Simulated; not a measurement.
# W2Cl8Se2, PBE with spin-orbit coupling: a self-consistent calculation at fixed positions

Program: an electronic-structure code (development build), plane waves with its own PAW datasets. The cell is a known structure type with other elements put in, at an estimated volume. It was generated, and needn't be a real material.

## Input

Lengths are in Å, energies in eV and positions fractional. Keys for the starting density, mixing and convergence are left out.

```yaml
crystal:
  lattice:
    - [8.402434, 0.0, 0.0]
    - [-2.240155, 5.763534, 0.0]
    - [-1.735674, -0.143465, 6.807829]
  atoms:
    - { symbol: W, position: [0.7827, 0.1353, 0.2467] }
    - { symbol: W, position: [0.2173, 0.8647, 0.7533] }
    - { symbol: Cl, position: [0.5299, 0.0807, 0.2646] }
    - { symbol: Cl, position: [0.4701, 0.9193, 0.7354] }
    - { symbol: Cl, position: [0.0823, 0.1162, 0.3475] }
    - { symbol: Cl, position: [0.9177, 0.8838, 0.6525] }
    - { symbol: Se, position: [0.7067, 0.3079, 0.9685] }
    - { symbol: Se, position: [0.2933, 0.6921, 0.0315] }
    - { symbol: Cl, position: [0.7135, 0.4502, 0.4478] }
    - { symbol: Cl, position: [0.2865, 0.5498, 0.5522] }
    - { symbol: Cl, position: [0.8963, 0.7507, 0.1564] }
    - { symbol: Cl, position: [0.1037, 0.2493, 0.8436] }
kpoints:
  mp_grid: { grid: [3, 3, 3], shift: [0.0, 0.5, 0.5] }
magnetization:
  noncollinear: true
  spin_orbit: true
scf:
  occupations: { method: fermi_dirac, width: 0.0376 }
hamiltonian:
  pseudopotentials: { kind: paw_fr }
  xc: pbe
basis:
  ecutwfc: 420
```

## Result

- Free energy: -40389.2222 eV per cell, -3365.7685 eV per atom (its zero depends on the PAW datasets)
- Energy extrapolated to zero smearing: -40389.2051 eV per cell
- Valence electrons: 116
- k-points at the start of the run: 14
- Spin: spinor wavefunctions, with every site's spin moment under 0.01 μB

Electrons near each atom are the smooth valence density's integral over a sphere (radii in Å: W 1.40, Cl 1.28, Se 1.40). The spheres may overlap, only waves up to 11 Å⁻¹ are summed, and the values aren't ionic charges.

| Atom | Electrons |
|---|---|
| W 1 | 12.56 |
| W 2 | 12.56 |
| Cl 3 | 6.49 |
| Cl 4 | 6.49 |
| Cl 5 | 6.19 |
| Cl 6 | 6.19 |
| Se 7 | 15.08 |
| Se 8 | 15.08 |
| Cl 9 | 6.12 |
| Cl 10 | 6.12 |
| Cl 11 | 6.10 |
| Cl 12 | 6.10 |

Long-wave Fourier components of the smooth valence density, as the integral over the cell of the density times exp(-iG·r), in electrons:

| h k l | d, Å | Re | Im |
|---|---|---|---|
| 1 0 0 | 7.606 | 2.93 | 0.00 |
| 0 0 1 | 6.808 | 16.4 | 0.00 |
| 1 0 -1 | 5.806 | -28.3 | 0.00 |
| 0 1 0 | 5.762 | 12.3 | 0.00 |
| 1 -1 0 | 5.669 | -29.7 | 0.00 |
| 1 -1 -1 | 4.737 | -29.7 | 0.00 |
| 1 0 1 | 4.561 | 16.9 | 0.00 |
| 0 1 -1 | 4.445 | 8.55 | 0.00 |
| 0 1 1 | 4.353 | -17.4 | 0.00 |
| 1 -1 1 | 4.055 | -13.6 | 0.00 |
| 1 1 0 | 3.963 | 36.2 | 0.00 |
| 2 -1 0 | 3.872 | 39.2 | 0.00 |
| 2 0 0 | 3.803 | -30.4 | 0.00 |
| 2 -1 -1 | 3.754 | 16.5 | 0.00 |

A later search on this cell and these settings reached a state 2.2 meV per atom lower, so the state above isn't the ground state.
